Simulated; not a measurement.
# Pd9Hg2Rb2, r2SCAN: a self-consistent calculation at fixed positions

Program: an electronic-structure code (development build), plane waves with its own PAW datasets. The cell is a known structure type with other elements put in, then strained and with its atoms displaced. It was generated, and needn't be a real material.

## Input

Lengths are in Å, energies in eV and positions fractional. Keys for the starting density, mixing and convergence are left out.

```yaml
crystal:
  lattice:
    - [5.109111, 3.083692, 0.006593]
    - [5.102083, -3.071955, 0.000856]
    - [2.940049, -0.00442, -8.314841]
  atoms:
    - { symbol: Pd, position: [0.917511, 0.907591, 0.698428] }
    - { symbol: Pd, position: [0.090256, 0.082578, 0.303548] }
    - { symbol: Pd, position: [0.007742, 0.993152, 0.003468] }
    - { symbol: Pd, position: [0.353486, 0.36233, 0.490327] }
    - { symbol: Pd, position: [0.63474, 0.647889, 0.511826] }
    - { symbol: Pd, position: [0.890381, 0.380755, 0.869436] }
    - { symbol: Pd, position: [0.62141, 0.106523, 0.129774] }
    - { symbol: Pd, position: [0.104016, 0.618318, 0.136082] }
    - { symbol: Pd, position: [0.375667, 0.908697, 0.862409] }
    - { symbol: Hg, position: [0.125998, 0.123957, 0.616839] }
    - { symbol: Hg, position: [0.855038, 0.86626, 0.400158] }
    - { symbol: Rb, position: [0.402261, 0.399681, 0.833656] }
    - { symbol: Rb, position: [0.610804, 0.597112, 0.163771] }
kpoints:
  mp_grid: { grid: [4, 4, 2], shift: [0.5, 0.5, 0.0] }
magnetization:
  spin_polarized: false
scf:
  occupations: { method: fermi_dirac, width: 0.0662 }
  lower_state_search: "off"
hamiltonian:
  pseudopotentials: { kind: paw }
  xc: r2scan
basis:
  ecutwfc: 500
```

## Result

- Free energy: -97064.0152 eV per cell, -7466.4627 eV per atom (its zero depends on the PAW datasets)
- Energy extrapolated to zero smearing: -97063.9595 eV per cell
- Valence electrons: 220
- k-points at the start of the run: 16
- Spin: not polarised

Electrons near each atom are the smooth valence density's integral over a sphere (radii in Å: Pd 1.40, Hg 1.40, Rb 1.40). The spheres may overlap, only waves up to 11 Å⁻¹ are summed, and the values aren't ionic charges.

| Atom | Electrons |
|---|---|
| Pd 1 | 17.84 |
| Pd 2 | 17.50 |
| Pd 3 | 18.91 |
| Pd 4 | 17.34 |
| Pd 5 | 17.58 |
| Pd 6 | 17.55 |
| Pd 7 | 17.57 |
| Pd 8 | 17.63 |
| Pd 9 | 17.65 |
| Hg 10 | 19.50 |
| Hg 11 | 19.39 |
| Rb 12 | 7.62 |
| Rb 13 | 7.61 |

Long-wave Fourier components of the smooth valence density, as its integral over the cell times exp(-iG·r), in electrons:

| h k l | d, Å | Re | Im |
|---|---|---|---|
| 0 0 1 | 8.317 | -3.56 | 1.70 |
| 1 0 0 | 5.193 | 36.0 | -0.14 |
| 0 1 0 | 5.180 | 37.3 | 1.42 |
| 1 1 1 | 4.940 | 45.6 | 0.40 |
| 1 1 0 | 4.815 | 13.5 | -0.29 |
| 1 0 1 | 4.806 | 12.7 | 0.17 |
| 0 1 1 | 4.803 | 11.1 | -0.94 |
| 0 0 2 | 4.159 | 14.7 | -1.53 |
| 1 0 -1 | 4.090 | -1.42 | -1.10 |
| 0 1 -1 | 4.079 | -1.93 | -4.47 |
| 1 1 2 | 3.842 | 23.9 | -0.07 |
| 1 1 -1 | 3.671 | -15.2 | -1.59 |
| 0 1 2 | 3.573 | -14.3 | 1.24 |
| 1 0 2 | 3.571 | -16.1 | 0.90 |

This state isn't known to be the ground state.
